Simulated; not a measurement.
# Mo2IO8Rb, revPBE: a self-consistent calculation at fixed positions

Program: an electronic-structure code (development build), plane waves with its own PAW datasets. The cell is a known structure type with other elements put in, at an estimated volume. It was generated, and needn't be a real material.

## Input

Lengths are in Å, energies in eV and positions fractional. Keys for the starting density, mixing and convergence are left out.

```yaml
crystal:
  lattice:
    - [6.083743, 0.0, 0.0]
    - [-3.041872, 5.268676, 0.0]
    - [0.0, 0.0, 7.972559]
  atoms:
    - { symbol: Mo, position: [0.3333, 0.6667, 0.24013] }
    - { symbol: Mo, position: [0.6667, 0.3333, 0.75987] }
    - { symbol: I, position: [0.0, 0.0, 0.0] }
    - { symbol: O, position: [0.3333, 0.6667, 0.4935] }
    - { symbol: O, position: [0.6667, 0.3333, 0.5065] }
    - { symbol: Rb, position: [0.0, 0.0, 0.5] }
    - { symbol: O, position: [0.151, 0.302, 0.1738] }
    - { symbol: O, position: [0.698, 0.849, 0.1738] }
    - { symbol: O, position: [0.151, 0.849, 0.1738] }
    - { symbol: O, position: [0.302, 0.151, 0.8262] }
    - { symbol: O, position: [0.849, 0.698, 0.8262] }
    - { symbol: O, position: [0.849, 0.151, 0.8262] }
kpoints:
  mp_grid: { grid: [4, 4, 3], shift: [0.0, 0.0, 0.5] }
magnetization:
  spin_polarized: false
scf:
  occupations: { method: gaussian, width: 0.1426 }
  lower_state_search: "off"
hamiltonian:
  pseudopotentials: { kind: paw }
  xc: revpbe
basis:
  ecutwfc: 420
```

## Result

- Free energy: -25256.2932 eV per cell, -2104.6911 eV per atom (its zero depends on the PAW datasets)
- Energy extrapolated to zero smearing: -25256.2560 eV per cell
- Valence electrons: 102
- k-points at the start of the run: 17
- Spin: not polarised

Electrons near each atom are the smooth valence density's integral over a sphere (radii in Å: Mo 1.40, I 1.40, O 0.95, Rb 1.40). The spheres may overlap, only waves up to 11 Å⁻¹ are summed, and the values aren't ionic charges.

| Atom | Electrons |
|---|---|
| Mo 1 | 12.63 |
| Mo 2 | 12.63 |
| I 3 | 15.11 |
| O 4 | 5.42 |
| O 5 | 5.42 |
| Rb 6 | 7.46 |
| O 7 | 5.61 |
| O 8 | 5.61 |
| O 9 | 5.61 |
| O 10 | 5.61 |
| O 11 | 5.61 |
| O 12 | 5.61 |

Long-wave Fourier components of the smooth valence density, as its integral over the cell times exp(-iG·r), in electrons:

| h k l | d, Å | Re | Im |
|---|---|---|---|
| 0 0 1 | 7.973 | 13.3 | 0.00 |
| 1 -1 0 | 5.269 | 13.1 | 0.00 |
| 0 1 0 | 5.269 | 13.1 | 0.00 |
| 1 0 0 | 5.269 | 13.1 | 0.00 |
| 1 -1 1 | 4.396 | 39.4 | 0.00 |
| 1 -1 -1 | 4.396 | -8.62 | 0.00 |
| 0 1 1 | 4.396 | 39.4 | 0.00 |
| 0 1 -1 | 4.396 | -8.63 | 0.00 |
| 1 0 1 | 4.396 | -8.63 | 0.00 |
| 1 0 -1 | 4.396 | 39.4 | 0.00 |
| 0 0 2 | 3.986 | -8.73 | 0.00 |
| 1 -1 2 | 3.179 | 19.7 | 0.00 |
| 1 -1 -2 | 3.179 | 7.44 | 0.00 |
| 0 1 2 | 3.179 | 19.7 | 0.00 |

This state isn't known to be the ground state.
